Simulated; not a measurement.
# La3Os2O10, PBE: a self-consistent calculation at fixed positions

Program: an electronic-structure code (development build), plane waves with its own PAW datasets. The cell is disordered. It was generated, and needn't be a real material.

## Input

Lengths are in Å, energies in eV and positions fractional. Keys for the starting density, mixing and convergence are left out.

```yaml
crystal:
  lattice:
    - [5.713607, -0.14222, -0.248104]
    - [-0.631382, 5.518698, 0.168462]
    - [0.318671, 0.277468, 6.614057]
  atoms:
    - { symbol: La, position: [0.011642, 0.459964, 0.449208] }
    - { symbol: La, position: [0.095676, 0.314366, 0.95454] }
    - { symbol: La, position: [0.447217, 0.894584, 0.717786] }
    - { symbol: Os, position: [0.743843, 0.642024, 0.078746] }
    - { symbol: Os, position: [0.407945, 0.8383, 0.25767] }
    - { symbol: O, position: [0.680034, 0.023047, 0.036141] }
    - { symbol: O, position: [0.000577, 0.796151, 0.809055] }
    - { symbol: O, position: [0.827659, 0.840342, 0.525052] }
    - { symbol: O, position: [0.460174, 0.432083, 0.716876] }
    - { symbol: O, position: [0.12253, 0.859352, 0.038702] }
    - { symbol: O, position: [0.400597, 0.286392, 0.50165] }
    - { symbol: O, position: [0.519423, 0.283559, 0.074843] }
    - { symbol: O, position: [0.595474, 0.357265, 0.310568] }
    - { symbol: O, position: [0.144681, 0.080355, 0.30012] }
    - { symbol: O, position: [0.0443, 0.035344, 0.628177] }
kpoints:
  mp_grid: { grid: [3, 4, 3], shift: [0.0, 0.0, 0.0] }
magnetization:
  spin_polarized: false
scf:
  occupations: { method: fermi_dirac }
  lower_state_search: "off"
hamiltonian:
  pseudopotentials: { kind: paw }
  xc: pbe
basis:
  ecutwfc: 420
```

## Result

- Free energy: -47173.5023 eV per cell, -3144.9002 eV per atom (its zero depends on the PAW datasets)
- Energy extrapolated to zero smearing: -47173.3136 eV per cell
- Valence electrons: 125
- k-points at the start of the run: 19
- Spin: not polarised

Electrons near each atom are the smooth valence density's integral over a sphere (radii in Å: La 1.40, Os 1.40, O 0.95). The spheres may overlap, only waves up to 11 Å⁻¹ are summed, and the values aren't ionic charges.

| Atom | Electrons |
|---|---|
| La 1 | 8.24 |
| La 2 | 8.21 |
| La 3 | 8.20 |
| Os 4 | 14.67 |
| Os 5 | 14.58 |
| O 6 | 5.55 |
| O 7 | 5.50 |
| O 8 | 5.44 |
| O 9 | 5.48 |
| O 10 | 5.53 |
| O 11 | 5.46 |
| O 12 | 5.47 |
| O 13 | 5.49 |
| O 14 | 5.48 |
| O 15 | 5.50 |

Long-wave Fourier components of the smooth valence density, as its integral over the cell times exp(-iG·r), in electrons:

| h k l | d, Å | Re | Im |
|---|---|---|---|
| 0 0 1 | 6.612 | 7.87 | -12.7 |
| 1 0 0 | 5.664 | -6.31 | -2.26 |
| 0 1 0 | 5.490 | 7.00 | 9.70 |
| 0 1 1 | 4.372 | 0.90 | 8.72 |
| 1 0 1 | 4.330 | 1.88 | 19.9 |
| 1 0 -1 | 4.274 | -3.87 | -0.27 |
| 1 -1 0 | 4.251 | 11.2 | -13.7 |
| 0 1 -1 | 4.090 | -2.87 | 5.92 |
| 1 1 0 | 3.692 | -5.20 | -5.94 |
| 1 -1 -1 | 3.647 | 2.72 | -12.7 |
| 1 -1 1 | 3.509 | -6.13 | 4.75 |
| 0 0 2 | 3.306 | 4.09 | -10.6 |
| 1 1 1 | 3.301 | -16.4 | 0.07 |
| 1 1 -1 | 3.152 | 12.5 | -4.03 |

This state isn't known to be the ground state.
